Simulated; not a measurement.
# Pb2Ti2O6, r2SCAN +U: a self-consistent calculation at fixed positions

Program: an electronic-structure code (development build), plane waves with its own PAW datasets. The cell matches entry 2107533 of the Crystallography Open Database, at 0.999 times its volume per atom.

## Input

Lengths are in Å, energies in eV and positions fractional. Keys for the starting density, mixing and convergence are left out.

```yaml
crystal:
  lattice:
    - [3.96835005, 0.0, 0.0]
    - [0.0, 3.96835005, 0.0]
    - [0.0, 0.0, 7.93670011]
  atoms:
    - { symbol: Pb, position: [0.0, 0.0, 0.0] }
    - { symbol: Pb, position: [0.0, 0.0, 0.5] }
    - { symbol: Ti, position: [0.5, 0.5, 0.25] }
    - { symbol: Ti, position: [0.5, 0.5, 0.75] }
    - { symbol: O, position: [0.0, 0.5, 0.25] }
    - { symbol: O, position: [0.0, 0.5, 0.75] }
    - { symbol: O, position: [0.5, 0.0, 0.25] }
    - { symbol: O, position: [0.5, 0.0, 0.75] }
    - { symbol: O, position: [0.5, 0.5, 0.0] }
    - { symbol: O, position: [0.5, 0.5, 0.5] }
kpoints:
  mp_grid: { grid: [5, 5, 3], shift: [0.0, 0.0, 0.5] }
magnetization:
  spin_polarized: false
scf:
  occupations: { method: fermi_dirac, width: 0.0355 }
hamiltonian:
  pseudopotentials: { kind: paw }
  xc: r2scan
  hubbard:
    projectors: all-electron-ortho-atomic
    sites: [{ species: Ti, l: d, u_eff: 2.41 }]
basis:
  ecutwfc: 500
```

## Result

- Free energy: -32267.4624 eV per cell, -3226.7462 eV per atom (its zero depends on the PAW datasets)
- Energy extrapolated to zero smearing: -32267.4624 eV per cell
- Valence electrons: 88
- k-points at the start of the run: 12
- Spin: not polarised

Electrons near each atom are the smooth valence density's integral over a sphere (radii in Å: Pb 1.40, Ti 1.40, O 0.95). The spheres may overlap, only waves up to 11 Å⁻¹ are summed, and the values aren't ionic charges.

| Atom | Electrons |
|---|---|
| Pb 1 | 11.76 |
| Pb 2 | 11.76 |
| Ti 3 | 11.66 |
| Ti 4 | 11.66 |
| O 5 | 5.73 |
| O 6 | 5.73 |
| O 7 | 5.73 |
| O 8 | 5.73 |
| O 9 | 5.73 |
| O 10 | 5.73 |

Eigenvalues of the Hubbard occupation matrices (for one spin):

- Ti 3 3d: 0.16 0.16 0.16 0.29 0.29
- Ti 4 3d: 0.16 0.16 0.16 0.29 0.29

Long-wave Fourier components of the smooth valence density, as its integral over the cell times exp(-iG·r), in electrons:

| h k l | d, Å | Re | Im |
|---|---|---|---|
| 0 0 2 | 3.968 | -8.62 | 0.00 |
| 0 1 0 | 3.968 | -8.62 | 0.00 |
| 1 0 0 | 3.968 | -8.62 | 0.00 |
| 0 1 2 | 2.806 | 18.6 | 0.00 |
| 0 1 -2 | 2.806 | 18.6 | 0.00 |
| 1 0 2 | 2.806 | 18.6 | 0.00 |
| 1 0 -2 | 2.806 | 18.6 | 0.00 |
| 1 1 0 | 2.806 | 18.6 | 0.00 |
| 1 -1 0 | 2.806 | 18.6 | 0.00 |
| 1 1 2 | 2.291 | 21.3 | 0.00 |
| 1 1 -2 | 2.291 | 21.3 | 0.00 |
| 1 -1 2 | 2.291 | 21.3 | 0.00 |
| 1 -1 -2 | 2.291 | 21.3 | 0.00 |
| 0 0 4 | 1.984 | 36.0 | 0.00 |

This state isn't known to be the ground state.
